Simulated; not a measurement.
# Rh8B4, r2SCAN: a self-consistent calculation at fixed positions

Program: an electronic-structure code (development build), plane waves with its own PAW datasets. The cell is a slab in vacuum. It was generated, and needn't be a real material.

## Input

Lengths are in Å, energies in eV and positions fractional. Keys for the starting density, mixing and convergence are left out.

```yaml
crystal:
  lattice:
    - [15.191989, 0.0, 0.0]
    - [0.106125, 5.659015, 0.0]
    - [0.0, 0.0, 18.52693742]
  atoms:
    - { symbol: Rh, position: [0.024321, 0.240799, 0.48729324] }
    - { symbol: Rh, position: [0.28893, 0.338566, 0.45892235] }
    - { symbol: Rh, position: [0.197098, 0.675489, 0.54120858] }
    - { symbol: Rh, position: [0.453356, 0.823503, 0.48424777] }
    - { symbol: Rh, position: [0.857716, 0.008644, 0.46154996] }
    - { symbol: Rh, position: [0.569032, 0.468723, 0.53924353] }
    - { symbol: Rh, position: [0.889451, 0.541835, 0.47422308] }
    - { symbol: Rh, position: [0.635624, 1.5e-05, 0.52956815] }
    - { symbol: B, position: [0.03929, 0.745865, 0.50504783] }
    - { symbol: B, position: [0.284775, 0.802548, 0.45879142] }
    - { symbol: B, position: [0.164598, 0.219673, 0.53160417] }
    - { symbol: B, position: [0.431731, 0.298257, 0.48984499] }
kpoints:
  mp_grid: { grid: [2, 3, 1], shift: [0.0, 0.0, 0.0] }
magnetization:
  spin_polarized: false
scf:
  occupations: { method: fermi_dirac, width: 0.059 }
  lower_state_search: "off"
hamiltonian:
  pseudopotentials: { kind: paw }
  xc: r2scan
efield:
  axis: 3
  dipole_correction: true
basis:
  ecutwfc: 500
```

## Result

- Free energy: -51914.1290 eV per cell, -4326.1774 eV per atom (its zero depends on the PAW datasets)
- Energy extrapolated to zero smearing: -51913.9370 eV per cell
- Valence electrons: 148
- k-points at the start of the run: 4
- Spin: not polarised

Electrons near each atom are the smooth valence density's integral over a sphere (radii in Å: Rh 1.40, B 1.15). The spheres may overlap, only waves up to 11 Å⁻¹ are summed, and the values aren't ionic charges.

| Atom | Electrons |
|---|---|
| Rh 1 | 15.84 |
| Rh 2 | 15.89 |
| Rh 3 | 15.92 |
| Rh 4 | 15.70 |
| Rh 5 | 15.74 |
| Rh 6 | 15.75 |
| Rh 7 | 15.82 |
| Rh 8 | 15.69 |
| B 9 | 1.95 |
| B 10 | 2.15 |
| B 11 | 2.12 |
| B 12 | 2.09 |

Long-wave Fourier components of the smooth valence density, as its integral over the cell times exp(-iG·r), in electrons:

| h k l | d, Å | Re | Im |
|---|---|---|---|
| 0 0 1 | 18.527 | -143 | -2.79 |
| 1 0 0 | 15.189 | 0.07 | -3.29 |
| 1 0 1 | 11.746 | -0.47 | -3.88 |
| 1 0 -1 | 11.746 | 0.06 | 9.70 |
| 0 0 2 | 9.264 | 129 | 5.32 |
| 1 0 2 | 7.909 | 1.05 | 10.9 |
| 1 0 -2 | 7.909 | 0.09 | -14.7 |
| 2 0 0 | 7.595 | 10.0 | 4.54 |
| 2 0 1 | 7.027 | 6.81 | -3.84 |
| 2 0 -1 | 7.027 | -27.7 | -5.15 |
| 0 0 3 | 6.176 | -108 | -7.40 |
| 2 0 2 | 5.873 | -20.7 | 3.33 |
| 2 0 -2 | 5.873 | 44.1 | 5.42 |
| 1 0 3 | 5.721 | -1.73 | -17.0 |

This state isn't known to be the ground state.
